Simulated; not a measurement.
# B4Co4Nd2, PBE +U: a self-consistent calculation at fixed positions

Program: an electronic-structure code (development build), plane waves with its own PAW datasets. The cell matches entry 1510998 of the Crystallography Open Database, at 0.980 times its volume per atom.

## Input

Lengths are in Å, energies in eV and positions fractional. Keys for the starting density, mixing and convergence are left out.

```yaml
crystal:
  lattice:
    - [0.0, 0.0, 9.88036197]
    - [-3.6559723, 3.6559723, 0.0]
    - [1.82798615, 1.82798615, -4.94018098]
  atoms:
    - { symbol: B, position: [0.375, 0.0, 0.0] }
    - { symbol: B, position: [0.875, 0.5, 0.0] }
    - { symbol: B, position: [0.125, 0.5, 0.0] }
    - { symbol: B, position: [0.625, 0.0, 0.0] }
    - { symbol: Co, position: [0.0, 0.75, 0.5], spin: 3.0 }
    - { symbol: Co, position: [0.5, 0.25, 0.5], spin: 3.0 }
    - { symbol: Co, position: [0.0, 0.25, 0.5], spin: 3.0 }
    - { symbol: Co, position: [0.5, 0.75, 0.5], spin: 3.0 }
    - { symbol: Nd, position: [0.0, 0.0, 0.0], spin: 3.0 }
    - { symbol: Nd, position: [0.5, 0.5, 0.0], spin: 3.0 }
kpoints:
  mp_grid: { grid: [4, 4, 7], shift: [0.0, 0.5, 0.0] }
magnetization:
  spin_polarized: true
scf:
  occupations: { method: fermi_dirac }
hamiltonian:
  pseudopotentials: { kind: paw }
  xc: pbe
  hubbard:
    projectors: all-electron-ortho-atomic
    sites:
      - { species: Co, l: d, u_eff: 5.93 }
      - { species: Nd, l: f, u_eff: 2.96 }
basis:
  ecutwfc: 420
```

## Result

- Free energy: -35776.6391 eV per cell, -3577.6639 eV per atom (its zero depends on the PAW datasets)
- Energy extrapolated to zero smearing: -35776.5521 eV per cell
- Valence electrons: 108
- k-points at the start of the run: 56 (the crystal's symmetry wasn't imposed)
- Spin: collinear
- Total spin moment of the cell: about 12.8 μB

Electrons near each atom are the smooth valence density's integral over a sphere (radii in Å: B 1.15, Co 1.39, Nd 1.40). The spheres may overlap, only waves up to 11 Å⁻¹ are summed, and the values aren't ionic charges. The spin moments are the program's own, from other spheres that don't overlap.

| Atom | Electrons | Spin moment, μB |
|---|---|---|
| B 1 | 2.67 | -0.15 |
| B 2 | 2.66 | -0.16 |
| B 3 | 2.68 | -0.17 |
| B 4 | 2.68 | -0.17 |
| Co 5 | 16.96 | 1.78 |
| Co 6 | 16.96 | 1.78 |
| Co 7 | 16.96 | 1.77 |
| Co 8 | 16.96 | 1.77 |
| Nd 9 | 11.61 | 2.98 |
| Nd 10 | 11.61 | 2.97 |

Long-wave Fourier components of the smooth valence density, as its integral over the cell times exp(-iG·r), in electrons:

| h k l | d, Å | Re | Im |
|---|---|---|---|
| 2 0 -1 | 4.940 | -39.7 | 0.03 |
| 1 1 0 | 3.429 | 10.5 | 0.00 |
| 1 -1 0 | 3.429 | 10.5 | 0.01 |
| 1 1 -1 | 3.429 | 10.5 | 0.01 |
| 1 -1 -1 | 3.429 | 10.5 | 0.00 |
| 0 0 1 | 2.585 | -31.8 | 0.00 |
| 0 2 0 | 2.585 | -31.8 | 0.00 |
| 4 0 -2 | 2.470 | 50.7 | -0.06 |
| 3 1 -1 | 2.447 | 12.2 | 0.04 |
| 3 -1 -1 | 2.447 | 12.2 | 0.05 |
| 3 1 -2 | 2.447 | 12.2 | 0.05 |
| 3 -1 -2 | 2.447 | 12.2 | 0.04 |
| 0 1 1 | 2.312 | -0.10 | 0.00 |
| 0 1 -1 | 2.312 | 0.11 | 0.00 |

This state isn't known to be the ground state. An open f shell has many self-consistent states, and a run often ends in a higher one.
